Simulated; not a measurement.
# Np2Cl8, PBE: a self-consistent calculation at fixed positions

Program: an electronic-structure code (development build), plane waves with its own PAW datasets. The cell matches entry 4031207 of the Crystallography Open Database, at 1.039 times its volume per atom.

## Input

Lengths are in Å, energies in eV and positions fractional. Keys for the starting density, mixing and convergence are left out.

```yaml
crystal:
  lattice:
    - [-4.177621, 4.177621, 3.776063]
    - [4.177621, -4.177621, 3.776063]
    - [4.177621, 4.177621, -3.776063]
  atoms:
    - { symbol: Np, position: [0.125, 0.875, 0.25] }
    - { symbol: Np, position: [0.875, 0.125, 0.75] }
    - { symbol: Cl, position: [0.354, 0.796, 0.558] }
    - { symbol: Cl, position: [0.796, 0.738, 0.442] }
    - { symbol: Cl, position: [0.738, 0.796, 0.942] }
    - { symbol: Cl, position: [0.796, 0.354, 0.058] }
    - { symbol: Cl, position: [0.646, 0.204, 0.442] }
    - { symbol: Cl, position: [0.204, 0.646, 0.942] }
    - { symbol: Cl, position: [0.262, 0.204, 0.058] }
    - { symbol: Cl, position: [0.204, 0.262, 0.558] }
kpoints:
  mp_grid: { grid: [3, 3, 3], shift: [0.0, 0.0, 0.0] }
magnetization:
  spin_polarized: false
scf:
  occupations: { method: fermi_dirac }
  lower_state_search: "off"
hamiltonian:
  pseudopotentials: { kind: paw }
  xc: pbe
basis:
  ecutwfc: 420
```

## Result

- Free energy: -37779.4064 eV per cell, -3777.9406 eV per atom (its zero depends on the PAW datasets)
- Energy extrapolated to zero smearing: -37778.8448 eV per cell
- Valence electrons: 86
- k-points at the start of the run: 6
- Spin: not polarised

Electrons near each atom are the smooth valence density's integral over a sphere (radii in Å: Np 1.40, Cl 1.28). The spheres may overlap, only waves up to 11 Å⁻¹ are summed, and the values aren't ionic charges.

| Atom | Electrons |
|---|---|
| Np 1 | 11.92 |
| Np 2 | 11.92 |
| Cl 3 | 6.21 |
| Cl 4 | 6.21 |
| Cl 5 | 6.21 |
| Cl 6 | 6.21 |
| Cl 7 | 6.21 |
| Cl 8 | 6.21 |
| Cl 9 | 6.21 |
| Cl 10 | 6.21 |

Long-wave Fourier components of the smooth valence density, as the integral over the cell of the density times exp(-iG·r), in electrons:

| h k l | d, Å | Re | Im |
|---|---|---|---|
| 0 1 0 | 5.603 | 14.6 | 0.00 |
| 0 1 -1 | 5.603 | -14.6 | 0.00 |
| 1 0 0 | 5.603 | 14.6 | 0.00 |
| 1 0 -1 | 5.603 | 14.6 | 0.00 |
| 1 -1 1 | 4.178 | -23.2 | 0.00 |
| 1 -1 -1 | 4.178 | 23.2 | 0.00 |
| 2 -1 -1 | 3.349 | 1.59 | 0.00 |
| 0 1 1 | 3.349 | 1.59 | 0.00 |
| 0 1 -2 | 3.349 | -1.59 | 0.00 |
| 1 0 1 | 3.349 | -1.59 | 0.00 |
| 1 0 -2 | 3.349 | -1.59 | 0.00 |
| 1 -2 0 | 3.349 | -1.59 | 0.00 |
| 1 -2 1 | 3.349 | -1.59 | 0.00 |
| 2 -1 0 | 3.349 | -1.59 | 0.00 |

This state isn't known to be the ground state.
